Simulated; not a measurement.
# Sc6RhTe2, PBEsol: a self-consistent calculation at fixed positions

Program: an electronic-structure code (development build), plane waves with its own PAW datasets. The cell is strained, with displaced atoms. It was generated, and needn't be a real material.

## Input

Lengths are in Å, energies in eV and positions fractional. Keys for the starting density, mixing and convergence are left out.

```yaml
crystal:
  lattice:
    - [3.900044, 6.797257, -0.039036]
    - [-3.925071, 6.811706, 0.083078]
    - [-0.060723, 0.012644, 3.824286]
  atoms:
    - { symbol: Sc, position: [0.250657, 0.760288, 0.005821] }
    - { symbol: Sc, position: [0.742703, 0.986268, 0.004981] }
    - { symbol: Sc, position: [0.996747, 0.260502, 0.967194] }
    - { symbol: Sc, position: [0.589629, 0.386311, 0.540304] }
    - { symbol: Sc, position: [0.40307, 0.975235, 0.535318] }
    - { symbol: Sc, position: [0.016465, 0.602793, 0.501223] }
    - { symbol: Rh, position: [0.009907, 0.989205, 0.49586] }
    - { symbol: Te, position: [0.314253, 0.331749, 0.997567] }
    - { symbol: Te, position: [0.649404, 0.668987, 0.98898] }
kpoints:
  mp_grid: { grid: [3, 3, 5], shift: [0.5, 0.5, 0.5] }
magnetization:
  spin_polarized: false
scf:
  occupations: { method: fermi_dirac }
  lower_state_search: "off"
hamiltonian:
  pseudopotentials: { kind: paw }
  xc: pbesol
basis:
  ecutwfc: 420
```

## Result

- Free energy: -32816.7771 eV per cell, -3646.3086 eV per atom (its zero depends on the PAW datasets)
- Energy extrapolated to zero smearing: -32816.6149 eV per cell
- Valence electrons: 115
- k-points at the start of the run: 23
- Spin: not polarised

Electrons near each atom are the smooth valence density's integral over a sphere (radii in Å: Sc 1.40, Rh 1.40, Te 1.40). The spheres may overlap, only waves up to 11 Å⁻¹ are summed, and the values aren't ionic charges.

| Atom | Electrons |
|---|---|
| Sc 1 | 9.66 |
| Sc 2 | 9.52 |
| Sc 3 | 9.54 |
| Sc 4 | 9.45 |
| Sc 5 | 9.55 |
| Sc 6 | 9.50 |
| Rh 7 | 16.25 |
| Te 8 | 14.28 |
| Te 9 | 14.29 |

Long-wave Fourier components of the smooth valence density, as its integral over the cell times exp(-iG·r), in electrons:

| h k l | d, Å | Re | Im |
|---|---|---|---|
| 1 1 0 | 6.804 | 4.47 | -0.94 |
| 0 1 0 | 6.792 | 5.81 | 2.91 |
| 1 0 0 | 6.771 | 4.27 | -3.76 |
| 1 2 0 | 3.930 | 19.0 | -0.09 |
| 2 1 0 | 3.918 | 16.2 | 4.05 |
| 1 -1 0 | 3.911 | 16.1 | 1.22 |
| 0 0 1 | 3.823 | 9.87 | 5.31 |
| 2 2 0 | 3.402 | 2.87 | -2.08 |
| 0 2 0 | 3.396 | 3.32 | 7.07 |
| 2 0 0 | 3.386 | 6.54 | -5.40 |
| 0 1 1 | 3.376 | -8.94 | -1.78 |
| 1 0 -1 | 3.364 | -10.5 | 2.74 |
| 1 1 1 | 3.342 | -10.3 | -3.09 |
| 1 1 -1 | 3.324 | -16.0 | -2.24 |

This state isn't known to be the ground state.
